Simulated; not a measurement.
# Sr3AlF6, r2SCAN: a self-consistent calculation at fixed positions

Program: an electronic-structure code (development build), plane waves with its own PAW datasets. The cell is a slab in vacuum. It was generated, and needn't be a real material.

## Input

Lengths are in Å, energies in eV and positions fractional. Keys for the starting density, mixing and convergence are left out.

```yaml
crystal:
  lattice:
    - [6.195191, 0.0, 0.0]
    - [0.017011, 8.927917, 0.0]
    - [0.0, 0.0, 14.086195]
  atoms:
    - { symbol: Sr, position: [0.892955, 0.642084, 0.180099] }
    - { symbol: Sr, position: [0.89724, 0.16165, 0.179862] }
    - { symbol: Sr, position: [0.413927, 0.40156, 0.176376] }
    - { symbol: Al, position: [0.40252, 0.884954, 0.181531] }
    - { symbol: F, position: [0.399886, 0.70583, 0.173551] }
    - { symbol: F, position: [0.608675, 0.902909, 0.095762] }
    - { symbol: F, position: [0.401083, 0.097581, 0.18129] }
    - { symbol: F, position: [0.705052, 0.414724, 0.037287] }
    - { symbol: F, position: [0.199093, 0.891862, 0.090947] }
    - { symbol: F, position: [0.093103, 0.389386, 0.046022] }
kpoints:
  mp_grid: { grid: [3, 2, 1], shift: [0.0, 0.0, 0.0] }
magnetization:
  spin_polarized: false
scf:
  occupations: { method: gaussian, width: 0.012 }
  lower_state_search: "off"
hamiltonian:
  pseudopotentials: { kind: paw }
  xc: r2scan
basis:
  ecutwfc: 500
```

## Result

- Free energy: -16071.8400 eV per cell, -1607.1840 eV per atom (its zero depends on the PAW datasets)
- Energy extrapolated to zero smearing: -16071.8400 eV per cell
- Valence electrons: 75
- k-points at the start of the run: 4
- Spin: not polarised

Electrons near each atom are the smooth valence density's integral over a sphere (radii in Å: Sr 1.40, Al 1.40, F 0.96). The spheres may overlap, only waves up to 11 Å⁻¹ are summed, and the values aren't ionic charges.

| Atom | Electrons |
|---|---|
| Sr 1 | 7.84 |
| Sr 2 | 7.83 |
| Sr 3 | 7.92 |
| Al 4 | 4.45 |
| F 5 | 6.83 |
| F 6 | 6.76 |
| F 7 | 6.73 |
| F 8 | 6.62 |
| F 9 | 6.75 |
| F 10 | 6.63 |

Long-wave Fourier components of the smooth valence density, as its integral over the cell times exp(-iG·r), in electrons:

| h k l | d, Å | Re | Im |
|---|---|---|---|
| 0 0 1 | 14.086 | 44.8 | -51.4 |
| 0 1 0 | 8.928 | -2.86 | -1.25 |
| 0 1 1 | 7.541 | -1.94 | -2.59 |
| 0 1 -1 | 7.541 | -4.25 | -0.13 |
| 0 0 2 | 7.043 | -7.48 | -50.3 |
| 1 0 0 | 6.195 | -6.20 | -2.83 |
| 1 0 1 | 5.671 | -5.79 | 5.77 |
| 1 0 -1 | 5.671 | 1.47 | -7.50 |
| 0 1 2 | 5.530 | -1.85 | -5.11 |
| 0 1 -2 | 5.530 | -7.29 | 0.02 |
| 1 1 0 | 5.094 | -2.12 | -8.73 |
| 1 -1 0 | 5.085 | -7.50 | -0.45 |
| 1 1 1 | 4.791 | -4.93 | -6.64 |
| 1 1 -1 | 4.791 | 1.45 | -8.71 |

This state isn't known to be the ground state.
